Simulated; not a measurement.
# W8, r2SCAN: a self-consistent calculation at fixed positions

Program: an electronic-structure code (development build), plane waves with its own PAW datasets. The cell is strained, with displaced atoms. It was generated, and needn't be a real material.

## Input

Lengths are in Å, energies in eV and positions fractional. Keys for the starting density, mixing and convergence are left out.

```yaml
crystal:
  lattice:
    - [-1.563529, 1.61325, 4.860855]
    - [4.833017, -1.632558, 1.674197]
    - [1.591883, 4.806823, 1.640712]
  atoms:
    - { symbol: W, position: [0.995802, 0.991231, 0.003225] }
    - { symbol: W, position: [0.485111, 0.994402, 0.517523] }
    - { symbol: W, position: [0.757443, 0.491605, 0.238742] }
    - { symbol: W, position: [0.242827, 0.514971, 0.757262] }
    - { symbol: W, position: [0.118019, 0.251337, 0.378026] }
    - { symbol: W, position: [0.621471, 0.243269, 0.866506] }
    - { symbol: W, position: [0.3744, 0.759672, 0.138982] }
    - { symbol: W, position: [0.880213, 0.753879, 0.621199] }
kpoints:
  mp_grid: { grid: [4, 4, 4], shift: [0.5, 0.5, 0.0] }
magnetization:
  spin_polarized: false
scf:
  occupations: { method: fermi_dirac, width: 0.1096 }
  lower_state_search: "off"
hamiltonian:
  pseudopotentials: { kind: paw }
  xc: r2scan
basis:
  ecutwfc: 500
```

## Result

- Free energy: -83177.7710 eV per cell, -10397.2214 eV per atom (its zero depends on the PAW datasets)
- Energy extrapolated to zero smearing: -83177.6919 eV per cell
- Valence electrons: 112
- k-points at the start of the run: 32
- Spin: not polarised

Electrons near each atom are the smooth valence density's integral over a sphere (radii in Å: W 1.40). The spheres may overlap, only waves up to 11 Å⁻¹ are summed, and the values aren't ionic charges.

| Atom | Electrons |
|---|---|
| W 1 | 12.51 |
| W 2 | 12.58 |
| W 3 | 12.51 |
| W 4 | 12.53 |
| W 5 | 12.51 |
| W 6 | 12.52 |
| W 7 | 12.54 |
| W 8 | 12.53 |

Long-wave Fourier components of the smooth valence density, as its integral over the cell times exp(-iG·r), in electrons:

| h k l | d, Å | Re | Im |
|---|---|---|---|
| 0 1 0 | 5.302 | 1.38 | 1.47 |
| 1 0 0 | 4.703 | 1.47 | -0.83 |
| 0 0 1 | 4.667 | -0.12 | 0.69 |
| 1 0 1 | 4.568 | 0.07 | 0.06 |
| 0 1 1 | 3.776 | -0.74 | 0.83 |
| 1 -1 0 | 3.767 | -3.14 | -0.87 |
| 1 1 1 | 3.482 | -2.66 | 0.89 |
| 1 -1 1 | 3.440 | 0.66 | -1.42 |
| 1 1 0 | 3.313 | 0.31 | -0.24 |
| 0 1 -1 | 3.282 | -0.27 | -0.89 |
| 1 0 -1 | 2.728 | -0.05 | 1.85 |
| 2 0 1 | 2.669 | 0.72 | -0.33 |
| 0 2 0 | 2.651 | -0.12 | 1.27 |
| 1 0 2 | 2.650 | 2.40 | 1.00 |

This state isn't known to be the ground state.
